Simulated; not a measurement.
# Mg4Sb4Eu2, PBE: a self-consistent calculation at fixed positions

Program: an electronic-structure code (development build), plane waves with its own PAW datasets. The cell is strained, with displaced atoms. It was generated, and needn't be a real material.

## Input

Lengths are in Å, energies in eV and positions fractional. Keys for the starting density, mixing and convergence are left out.

```yaml
crystal:
  lattice:
    - [7.241704, 4.178453, 0.001147]
    - [-2.387756, 4.133167, 0.003721]
    - [-0.002117, 0.005845, 7.934005]
  atoms:
    - { symbol: Mg, position: [0.180272, 0.455854, 0.601301] }
    - { symbol: Mg, position: [0.671432, 0.074134, 0.65542] }
    - { symbol: Mg, position: [0.309809, 0.99394, 0.39669] }
    - { symbol: Mg, position: [0.829898, 0.591419, 0.371774] }
    - { symbol: Sb, position: [0.361044, 0.998002, 0.727394] }
    - { symbol: Sb, position: [0.829671, 0.485118, 0.738693] }
    - { symbol: Sb, position: [0.144674, 0.455044, 0.22279] }
    - { symbol: Sb, position: [0.648155, 0.086219, 0.25757] }
    - { symbol: Eu, position: [0.975767, 0.064171, 0.994284] }
    - { symbol: Eu, position: [0.46354, 0.439366, 0.990548] }
kpoints:
  mp_grid: { grid: [2, 4, 3], shift: [0.5, 0.5, 0.5] }
magnetization:
  spin_polarized: false
scf:
  occupations: { method: fermi_dirac }
  lower_state_search: "off"
hamiltonian:
  pseudopotentials: { kind: paw }
  xc: pbe
basis:
  ecutwfc: 420
```

## Result

- Free energy: -51157.7494 eV per cell, -5115.7749 eV per atom (its zero depends on the PAW datasets)
- Energy extrapolated to zero smearing: -51156.8036 eV per cell
- Valence electrons: 134
- k-points at the start of the run: 12
- Spin: not polarised

Electrons near each atom are the smooth valence density's integral over a sphere (radii in Å: Mg 1.40, Sb 1.40, Eu 1.40). The spheres may overlap, only waves up to 11 Å⁻¹ are summed, and the values aren't ionic charges.

| Atom | Electrons |
|---|---|
| Mg 1 | 8.80 |
| Mg 2 | 9.03 |
| Mg 3 | 8.88 |
| Mg 4 | 8.79 |
| Sb 5 | 13.29 |
| Sb 6 | 13.27 |
| Sb 7 | 13.22 |
| Sb 8 | 13.17 |
| Eu 9 | 14.72 |
| Eu 10 | 14.72 |

Long-wave Fourier components of the smooth valence density, as its integral over the cell times exp(-iG·r), in electrons:

| h k l | d, Å | Re | Im |
|---|---|---|---|
| 1 0 0 | 8.361 | -1.21 | -0.12 |
| 0 0 1 | 7.934 | 2.82 | 2.37 |
| 1 0 1 | 5.756 | -0.48 | -4.20 |
| 1 0 -1 | 5.754 | 3.78 | 5.30 |
| 0 1 0 | 4.773 | -0.53 | -21.8 |
| 2 0 0 | 4.180 | -11.2 | 7.33 |
| 1 -1 0 | 4.146 | -16.2 | -1.36 |
| 1 1 0 | 4.144 | -15.1 | 5.36 |
| 0 1 1 | 4.093 | -2.52 | -6.85 |
| 0 1 -1 | 4.087 | -2.84 | -10.9 |
| 0 0 2 | 3.967 | -17.7 | -4.37 |
| 2 0 1 | 3.699 | 12.2 | 3.75 |
| 2 0 -1 | 3.698 | 57.5 | 5.72 |
| 1 -1 -1 | 3.676 | 16.5 | 12.4 |

This state isn't known to be the ground state.
